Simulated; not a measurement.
# Cd2Au2S4Cs2, a composed functional: a self-consistent calculation at fixed positions

Program: an electronic-structure code (development build), plane waves with its own PAW datasets. The cell is strained, with displaced atoms. It was generated, and needn't be a real material.

## Input

Lengths are in Å, energies in eV and positions fractional. Keys for the starting density, mixing and convergence are left out.

```yaml
crystal:
  lattice:
    - [6.558308, 0.040058, -0.055535]
    - [3.236394, -6.876398, -0.130614]
    - [0.050925, -0.08835, -5.973618]
  atoms:
    - { symbol: Cd, position: [0.755048, 0.00269, 0.499775] }
    - { symbol: Cd, position: [0.246257, 0.010752, 0.502172] }
    - { symbol: Au, position: [0.493736, 0.011, 0.99139] }
    - { symbol: Au, position: [0.978678, 0.015604, 0.002917] }
    - { symbol: S, position: [0.607157, 0.784549, 0.707225] }
    - { symbol: S, position: [0.896617, 0.219603, 0.703655] }
    - { symbol: S, position: [0.390138, 0.215422, 0.299401] }
    - { symbol: S, position: [0.11477, 0.783066, 0.287355] }
    - { symbol: Cs, position: [0.245589, 0.50538, 0.761097] }
    - { symbol: Cs, position: [0.761196, 0.497432, 0.234343] }
kpoints:
  mp_grid: { grid: [3, 3, 3], shift: [0.0, 0.5, 0.0] }
magnetization:
  spin_polarized: false
scf:
  occupations: { method: fermi_dirac }
  lower_state_search: "off"
hamiltonian:
  pseudopotentials: { kind: paw }
  xc: { exchange: { slater: 0.24, pbe: 0.76 }, correlation: pbesol }
basis:
  ecutwfc: 420
```

## Result

- Free energy: -57415.8929 eV per cell, -5741.5893 eV per atom (its zero depends on the PAW datasets)
- Energy extrapolated to zero smearing: -57415.8929 eV per cell
- Valence electrons: 120
- k-points at the start of the run: 14
- Spin: not polarised

Electrons near each atom are the smooth valence density's integral over a sphere (radii in Å: Cd 1.40, Au 1.40, S 1.32, Cs 1.40). The spheres may overlap, only waves up to 11 Å⁻¹ are summed, and the values aren't ionic charges.

| Atom | Electrons |
|---|---|
| Cd 1 | 18.80 |
| Cd 2 | 18.86 |
| Au 3 | 17.91 |
| Au 4 | 18.01 |
| S 5 | 5.39 |
| S 6 | 5.49 |
| S 7 | 5.42 |
| S 8 | 5.39 |
| Cs 9 | 6.68 |
| Cs 10 | 6.68 |

Long-wave Fourier components of the smooth valence density, as its integral over the cell times exp(-iG·r), in electrons:

| h k l | d, Å | Re | Im |
|---|---|---|---|
| 0 1 0 | 6.894 | 61.0 | -4.29 |
| 0 0 1 | 5.971 | -6.56 | 0.81 |
| 1 0 0 | 5.951 | 1.45 | 1.20 |
| 1 1 0 | 5.893 | -0.34 | 0.69 |
| 0 1 1 | 4.582 | -4.58 | -0.09 |
| 0 1 -1 | 4.448 | -4.33 | -1.40 |
| 1 1 1 | 4.255 | 0.24 | -0.10 |
| 1 0 1 | 4.221 | -0.49 | 0.34 |
| 1 0 -1 | 4.209 | -1.11 | 2.78 |
| 1 1 -1 | 4.136 | -0.10 | 1.97 |
| 1 -1 0 | 3.786 | 0.53 | 1.86 |
| 1 2 0 | 3.741 | -0.87 | 0.76 |
| 0 2 0 | 3.447 | 50.4 | -6.85 |
| 2 1 0 | 3.279 | 15.7 | 2.94 |

This state isn't known to be the ground state.
